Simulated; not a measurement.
# Si2Sn, a composed functional: a self-consistent calculation at fixed positions

Program: an electronic-structure code (development build), plane waves with its own PAW datasets. The cell is a known structure type with other elements put in, at an estimated volume. It was generated, and needn't be a real material.

## Input

Lengths are in Å, energies in eV and positions fractional. Keys for the starting density, mixing and convergence are left out.

```yaml
crystal:
  lattice:
    - [3.801104, 0.0, 0.0]
    - [-1.900552, 3.291853, 0.0]
    - [0.0, 0.0, 4.013492]
  atoms:
    - { symbol: Si, position: [0.3333, 0.6667, 0.5] }
    - { symbol: Si, position: [0.6666, 0.3333, 0.5] }
    - { symbol: Sn, position: [0.0, 0.0, 0.0] }
kpoints:
  mp_grid: { grid: [3, 3, 3], shift: [0, 0, 0] }
magnetization:
  spin_polarized: false
scf:
  occupations: { method: fermi_dirac }
hamiltonian:
  pseudopotentials: { kind: paw }
  xc:
    exchange: pbe
    correlation: pbe
    exx: [{ coeff: 0.216, omega: 0.4 }, { coeff: 0.047 }]
basis:
  ecutwfc: 420
```

## Result

The hybrid ran on the mesh above. Its free energy and density were then corrected to a 6×6×5 mesh, by adding the change that a PBE run showed between the two meshes.

- Free energy: -7297.9195 eV per cell, -2432.6398 eV per atom (its zero depends on the PAW datasets)
- Valence electrons: 22
- k-points at the start of the run: 8
- Spin: not polarised

Electrons near each atom are the smooth valence density's integral over a sphere (radii in Å: Si 1.40, Sn 1.40). The spheres may overlap, only waves up to 11 Å⁻¹ are summed, and the values aren't ionic charges.

| Atom | Electrons |
|---|---|
| Si 1 | 3.94 |
| Si 2 | 3.94 |
| Sn 3 | 12.28 |

Long-wave Fourier components of the smooth valence density, as its integral over the cell times exp(-iG·r), in electrons:

| h k l | d, Å | Re | Im |
|---|---|---|---|
| 0 0 1 | 4.013 | 6.04 | 0.00 |
| 0 1 0 | 3.292 | 7.40 | 0.00 |
| 1 0 0 | 3.292 | 7.40 | 0.00 |
| 1 -1 0 | 3.292 | 7.40 | 0.00 |
| 0 1 1 | 2.545 | 7.55 | 0.00 |
| 0 1 -1 | 2.545 | 7.55 | 0.00 |
| 1 0 1 | 2.545 | 7.55 | 0.00 |
| 1 0 -1 | 2.545 | 7.55 | 0.00 |
| 1 -1 1 | 2.545 | 7.55 | 0.00 |
| 1 -1 -1 | 2.545 | 7.55 | 0.00 |
| 0 0 2 | 2.007 | 5.44 | 0.00 |
| 1 1 0 | 1.901 | 4.61 | 0.00 |
| 1 -2 0 | 1.901 | 4.61 | 0.00 |
| 2 -1 0 | 1.901 | 4.61 | 0.00 |

This state isn't known to be the ground state.
